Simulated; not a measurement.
# GeLa3S6, PBE: a self-consistent calculation at fixed positions

Program: an electronic-structure code (development build), plane waves with its own PAW datasets. The cell is a crystal's, with a point defect. It was generated, and needn't be a real material.

## Input

Lengths are in Å, energies in eV and positions fractional. Keys for the starting density, mixing and convergence are left out.

```yaml
crystal:
  lattice:
    - [3.882543, 0.019176, 0.013336]
    - [1.910361, -6.265581, 0.016191]
    - [-0.032612, 0.014446, -9.545471]
  atoms:
    - { symbol: Ge, position: [0.721234, 0.50257, 0.732203] }
    - { symbol: La, position: [0.328326, 0.496618, 0.24333] }
    - { symbol: S, position: [0.069056, 0.807775, 0.750633] }
    - { symbol: S, position: [0.898216, 0.164653, 0.239632] }
    - { symbol: La, position: [0.020406, 0.976645, 0.01089] }
    - { symbol: La, position: [0.013187, 0.999291, 0.49671] }
    - { symbol: S, position: [0.3549, 0.302522, 0.930146] }
    - { symbol: S, position: [0.623497, 0.729565, 0.431309] }
    - { symbol: S, position: [0.622054, 0.711167, 0.078946] }
    - { symbol: S, position: [0.316946, 0.306253, 0.553084] }
kpoints:
  mp_grid: { grid: [5, 3, 2], shift: [0.0, 0.0, 0.0] }
magnetization:
  spin_polarized: false
scf:
  occupations: { method: fermi_dirac }
  lower_state_search: "off"
hamiltonian:
  pseudopotentials: { kind: paw }
  xc: pbe
basis:
  ecutwfc: 420
```

## Result

- Free energy: -28470.1435 eV per cell, -2847.0144 eV per atom (its zero depends on the PAW datasets)
- Energy extrapolated to zero smearing: -28470.0435 eV per cell
- Valence electrons: 83
- k-points at the start of the run: 16
- Spin: not polarised

Electrons near each atom are the smooth valence density's integral over a sphere (radii in Å: Ge 1.40, La 1.40, S 1.32). The spheres may overlap, only waves up to 11 Å⁻¹ are summed, and the values aren't ionic charges.

| Atom | Electrons |
|---|---|
| Ge 1 | 12.32 |
| La 2 | 8.30 |
| S 3 | 5.33 |
| S 4 | 5.61 |
| La 5 | 8.46 |
| La 6 | 8.43 |
| S 7 | 5.22 |
| S 8 | 5.47 |
| S 9 | 5.55 |
| S 10 | 5.31 |

Long-wave Fourier components of the smooth valence density, as its integral over the cell times exp(-iG·r), in electrons:

| h k l | d, Å | Re | Im |
|---|---|---|---|
| 0 0 1 | 9.545 | -1.09 | 1.85 |
| 0 1 0 | 6.275 | -5.00 | 2.03 |
| 0 1 -1 | 5.251 | 2.02 | 6.85 |
| 0 1 1 | 5.236 | -0.47 | -5.49 |
| 0 0 2 | 4.773 | -1.46 | -4.03 |
| 0 1 -2 | 3.804 | 21.0 | -2.39 |
| 0 1 2 | 3.793 | 21.8 | 2.26 |
| 1 0 0 | 3.719 | 3.62 | 3.98 |
| 1 1 0 | 3.699 | 12.5 | -5.33 |
| 1 0 -1 | 3.472 | 6.64 | -2.31 |
| 1 0 1 | 3.459 | -7.12 | 0.33 |
| 1 1 -1 | 3.458 | -5.31 | 3.61 |
| 1 1 1 | 3.440 | 7.52 | 0.24 |
| 0 0 3 | 3.182 | 0.52 | -6.65 |

This state isn't known to be the ground state.
